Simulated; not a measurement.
# In4Te4Se4B, r2SCAN: a self-consistent calculation at fixed positions

Program: an electronic-structure code (development build), plane waves with its own PAW datasets. The cell is a slab in vacuum. It was generated, and needn't be a real material.

## Input

Lengths are in Å, energies in eV and positions fractional. Keys for the starting density, mixing and convergence are left out.

```yaml
crystal:
  lattice:
    - [7.992857, 0.0, 0.0]
    - [4.046281, 6.964806, 0.0]
    - [0.0, 0.0, 18.872056]
  atoms:
    - { symbol: In, position: [0.766956, 0.804507, 0.161939] }
    - { symbol: In, position: [0.67856, 0.592117, 0.035931] }
    - { symbol: In, position: [0.786201, 0.341394, 0.167949] }
    - { symbol: In, position: [0.386609, 0.77245, 0.160812] }
    - { symbol: Te, position: [0.118777, 0.106171, 0.252094] }
    - { symbol: Te, position: [0.004606, 0.927451, 0.09368] }
    - { symbol: Te, position: [0.146834, 0.643493, 0.236452] }
    - { symbol: Te, position: [0.653564, 0.143767, 0.255433] }
    - { symbol: Se, position: [0.497548, 0.459374, 0.100358] }
    - { symbol: Se, position: [0.662105, 0.58895, 0.257045] }
    - { symbol: Se, position: [0.492444, 0.013467, 0.104225] }
    - { symbol: Se, position: [0.014594, 0.44524, 0.106909] }
    - { symbol: B, position: [0.327523, 0.271989, 0.301901] }
kpoints:
  mp_grid: { grid: [3, 3, 1], shift: [0.0, 0.0, 0.0] }
magnetization:
  spin_polarized: false
scf:
  occupations: { method: gaussian, width: 0.0591 }
  lower_state_search: "off"
hamiltonian:
  pseudopotentials: { kind: paw }
  xc: r2scan
basis:
  ecutwfc: 500
```

## Result

- Free energy: -72490.4730 eV per cell, -5576.1902 eV per atom (its zero depends on the PAW datasets)
- Energy extrapolated to zero smearing: -72490.4644 eV per cell
- Valence electrons: 183
- k-points at the start of the run: 5
- Spin: not polarised

Electrons near each atom are the smooth valence density's integral over a sphere (radii in Å: In 1.40, Te 1.40, Se 1.40, B 1.15). The spheres may overlap, only waves up to 11 Å⁻¹ are summed, and the values aren't ionic charges.

| Atom | Electrons |
|---|---|
| In 1 | 11.64 |
| In 2 | 11.45 |
| In 3 | 11.77 |
| In 4 | 11.55 |
| Te 5 | 14.01 |
| Te 6 | 14.10 |
| Te 7 | 13.96 |
| Te 8 | 14.10 |
| Se 9 | 15.27 |
| Se 10 | 15.12 |
| Se 11 | 15.13 |
| Se 12 | 14.98 |
| B 13 | 2.03 |

Long-wave Fourier components of the smooth valence density, as its integral over the cell times exp(-iG·r), in electrons:

| h k l | d, Å | Re | Im |
|---|---|---|---|
| 0 0 1 | 18.872 | 81.9 | -139 |
| 0 0 2 | 9.436 | -50.3 | -93.5 |
| 0 1 0 | 6.965 | -12.6 | 11.6 |
| 1 1 0 | 6.954 | 8.28 | -17.4 |
| 1 0 0 | 6.911 | -8.28 | 23.6 |
| 0 1 1 | 6.534 | -4.14 | 17.6 |
| 0 1 -1 | 6.534 | -15.7 | 6.40 |
| 1 1 1 | 6.525 | -9.63 | -19.1 |
| 1 1 -1 | 6.525 | 10.4 | -2.07 |
| 1 0 1 | 6.490 | 8.65 | 17.7 |
| 1 0 -1 | 6.490 | -20.9 | 10.2 |
| 0 0 3 | 6.291 | -41.2 | -6.03 |
| 0 1 2 | 5.604 | 8.49 | 9.90 |
| 0 1 -2 | 5.604 | -17.7 | -3.28 |

This state isn't known to be the ground state.
